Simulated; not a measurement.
# Ag8K8O8, a composed functional: a self-consistent calculation at fixed positions

Program: an electronic-structure code (development build), plane waves with its own PAW datasets. The cell is disordered. It was generated, and needn't be a real material.

## Input

Lengths are in Å, energies in eV and positions fractional. Keys for the starting density, mixing and convergence are left out.

```yaml
crystal:
  lattice:
    - [7.683389, 1.234883, 0.971154]
    - [0.153922, 8.495817, -0.706734]
    - [-0.073788, 0.732369, 9.403017]
  atoms:
    - { symbol: Ag, position: [0.994915, 0.066269, 0.649226] }
    - { symbol: Ag, position: [0.142831, 0.814195, 0.322138] }
    - { symbol: Ag, position: [0.265986, 0.795606, 0.59493] }
    - { symbol: Ag, position: [0.678402, 0.28283, 0.648201] }
    - { symbol: Ag, position: [0.297966, 0.537538, 0.142234] }
    - { symbol: Ag, position: [0.03877, 0.166119, 0.047815] }
    - { symbol: Ag, position: [0.207671, 0.504546, 0.729209] }
    - { symbol: Ag, position: [0.186079, 0.139042, 0.378486] }
    - { symbol: K, position: [0.51888, 0.518172, 0.403387] }
    - { symbol: K, position: [0.825602, 0.457962, 0.891743] }
    - { symbol: K, position: [0.33868, 0.138167, 0.770263] }
    - { symbol: K, position: [0.819185, 0.719183, 0.182293] }
    - { symbol: K, position: [0.725028, 0.889251, 0.857476] }
    - { symbol: K, position: [0.172999, 0.810667, 0.935515] }
    - { symbol: K, position: [0.633912, 0.906236, 0.499648] }
    - { symbol: K, position: [0.954867, 0.499413, 0.488506] }
    - { symbol: O, position: [0.760806, 0.239841, 0.399661] }
    - { symbol: O, position: [0.741262, 0.302896, 0.179263] }
    - { symbol: O, position: [0.499392, 0.215895, 0.478227] }
    - { symbol: O, position: [0.033945, 0.430823, 0.136314] }
    - { symbol: O, position: [0.288423, 0.297454, 0.026422] }
    - { symbol: O, position: [0.635901, 0.567556, 0.672957] }
    - { symbol: O, position: [0.965389, 0.808259, 0.566497] }
    - { symbol: O, position: [0.947477, 0.288625, 0.272627] }
kpoints:
  mp_grid: { grid: [3, 2, 2], shift: [0.0, 0.0, 0.5] }
magnetization:
  spin_polarized: false
scf:
  occupations: { method: fermi_dirac, width: 0.0311 }
  lower_state_search: "off"
hamiltonian:
  pseudopotentials: { kind: paw }
  xc: { exchange: r2scan, correlation: pbe }
basis:
  ecutwfc: 500
```

## Result

- Free energy: -77689.7334 eV per cell, -3237.0722 eV per atom (its zero depends on the PAW datasets)
- Energy extrapolated to zero smearing: -77689.7123 eV per cell
- Valence electrons: 272
- k-points at the start of the run: 6
- Spin: not polarised

Electrons near each atom are the smooth valence density's integral over a sphere (radii in Å: Ag 1.40, K 1.40, O 0.95). The spheres may overlap, only waves up to 11 Å⁻¹ are summed, and the values aren't ionic charges.

| Atom | Electrons |
|---|---|
| Ag 1 | 17.94 |
| Ag 2 | 17.93 |
| Ag 3 | 17.96 |
| Ag 4 | 17.93 |
| Ag 5 | 17.88 |
| Ag 6 | 17.88 |
| Ag 7 | 17.90 |
| Ag 8 | 17.81 |
| K 9 | 7.87 |
| K 10 | 7.85 |
| K 11 | 7.87 |
| K 12 | 7.83 |
| K 13 | 7.81 |
| K 14 | 7.86 |
| K 15 | 7.85 |
| K 16 | 7.86 |
| O 17 | 5.32 |
| O 18 | 5.29 |
| O 19 | 5.40 |
| O 20 | 5.39 |
| O 21 | 5.39 |
| O 22 | 5.44 |
| O 23 | 5.48 |
| O 24 | 5.34 |

Long-wave Fourier components of the smooth valence density, as the integral over the cell of the density times exp(-iG·r), in electrons:

| h k l | d, Å | Re | Im |
|---|---|---|---|
| 0 0 1 | 9.351 | -38.6 | 6.15 |
| 0 1 0 | 8.408 | -6.64 | -21.2 |
| 1 0 0 | 7.669 | 48.3 | -40.1 |
| 1 0 1 | 6.351 | -2.39 | -18.7 |
| 0 1 -1 | 6.338 | -20.2 | -15.1 |
| 1 1 0 | 6.203 | 47.9 | -7.11 |
| 0 1 1 | 6.170 | -21.6 | -0.89 |
| 1 0 -1 | 5.583 | 25.1 | 8.28 |
| 1 1 1 | 5.386 | -39.2 | 5.74 |
| 1 -1 0 | 5.248 | -2.72 | 2.32 |
| 1 1 -1 | 4.976 | -14.6 | -3.36 |
| 1 -1 1 | 4.799 | 16.8 | 22.6 |
| 0 0 2 | 4.675 | -5.58 | -35.6 |
| 1 -1 -1 | 4.382 | 15.2 | 38.8 |

This state isn't known to be the ground state.
